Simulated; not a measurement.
# Ga5UNi, PBE +U: a self-consistent calculation at fixed positions

Program: an electronic-structure code (development build), plane waves with its own PAW datasets. The cell matches entry 1527880 of the Crystallography Open Database, at 1.045 times its volume per atom.

## Input

Lengths are in Å, energies in eV and positions fractional. Keys for the starting density, mixing and convergence are left out.

```yaml
crystal:
  lattice:
    - [4.29375399, 0.0, 0.0]
    - [0.0, 4.29375399, 0.0]
    - [0.0, 0.0, 6.87447164]
  atoms:
    - { symbol: Ga, position: [0.0, 0.5, 0.3129] }
    - { symbol: Ga, position: [0.5, 0.0, 0.3129] }
    - { symbol: Ga, position: [0.0, 0.5, 0.6871] }
    - { symbol: Ga, position: [0.5, 0.0, 0.6871] }
    - { symbol: Ga, position: [0.5, 0.5, 0.0] }
    - { symbol: U, position: [0.0, 0.0, 0.0] }
    - { symbol: Ni, position: [0.0, 0.0, 0.5] }
kpoints:
  mp_grid: { grid: [4, 4, 3], shift: [0.5, 0.5, 0.5] }
magnetization:
  spin_polarized: true
scf:
  occupations: { method: cold, width: 0.0306 }
hamiltonian:
  pseudopotentials: { kind: paw }
  xc: pbe
  hubbard:
    projectors: all-electron-ortho-atomic
    sites:
      - { species: Ni, l: d, u: 5.9, j: 0.47 }
      - { species: U, l: f, u: 7.24, j: 0.84 }
basis:
  ecutwfc: 420
```

## Result

- Free energy: -38843.8636 eV per cell, -5549.1234 eV per atom (its zero depends on the PAW datasets)
- Energy extrapolated to zero smearing: -38843.8635 eV per cell
- Valence electrons: 97
- k-points at the start of the run: 24 (the crystal's symmetry wasn't imposed)
- Spin: collinear
- Total spin moment of the cell: about 3.3 μB

Electrons near each atom are the smooth valence density's integral over a sphere (radii in Å: Ga 1.40, U 1.40, Ni 1.38). The spheres may overlap, only waves up to 11 Å⁻¹ are summed, and the values aren't ionic charges. The spin moments are the program's own, from other spheres that don't overlap.

| Atom | Electrons | Spin moment, μB |
|---|---|---|
| Ga 1 | 12.08 | 0.01 |
| Ga 2 | 12.08 | 0.01 |
| Ga 3 | 12.08 | 0.01 |
| Ga 4 | 12.08 | 0.01 |
| Ga 5 | 11.99 | 0.03 |
| U 6 | 11.07 | 2.72 |
| Ni 7 | 18.03 | 0.07 |

Long-wave Fourier components of the smooth valence density, as the integral over the cell of the density times exp(-iG·r), in electrons:

| h k l | d, Å | Re | Im |
|---|---|---|---|
| 0 0 1 | 6.875 | -11.9 | 0.00 |
| 0 1 0 | 4.294 | 13.7 | 0.00 |
| 1 0 0 | 4.294 | 13.7 | 0.00 |
| 0 1 1 | 3.642 | -17.6 | 0.00 |
| 0 1 -1 | 3.642 | -17.6 | 0.00 |
| 1 0 1 | 3.642 | -17.6 | 0.00 |
| 1 0 -1 | 3.642 | -17.6 | 0.00 |
| 0 0 2 | 3.437 | 3.74 | 0.00 |
| 1 1 0 | 3.036 | -7.98 | 0.00 |
| 1 -1 0 | 3.036 | -7.98 | 0.00 |
| 1 1 1 | 2.777 | 13.7 | 0.00 |
| 1 1 -1 | 2.777 | 13.7 | 0.00 |
| 1 -1 1 | 2.777 | 13.7 | 0.00 |
| 1 -1 -1 | 2.777 | 13.7 | 0.00 |

This state isn't known to be the ground state. An open f shell has many self-consistent states, and a run often ends in a higher one.
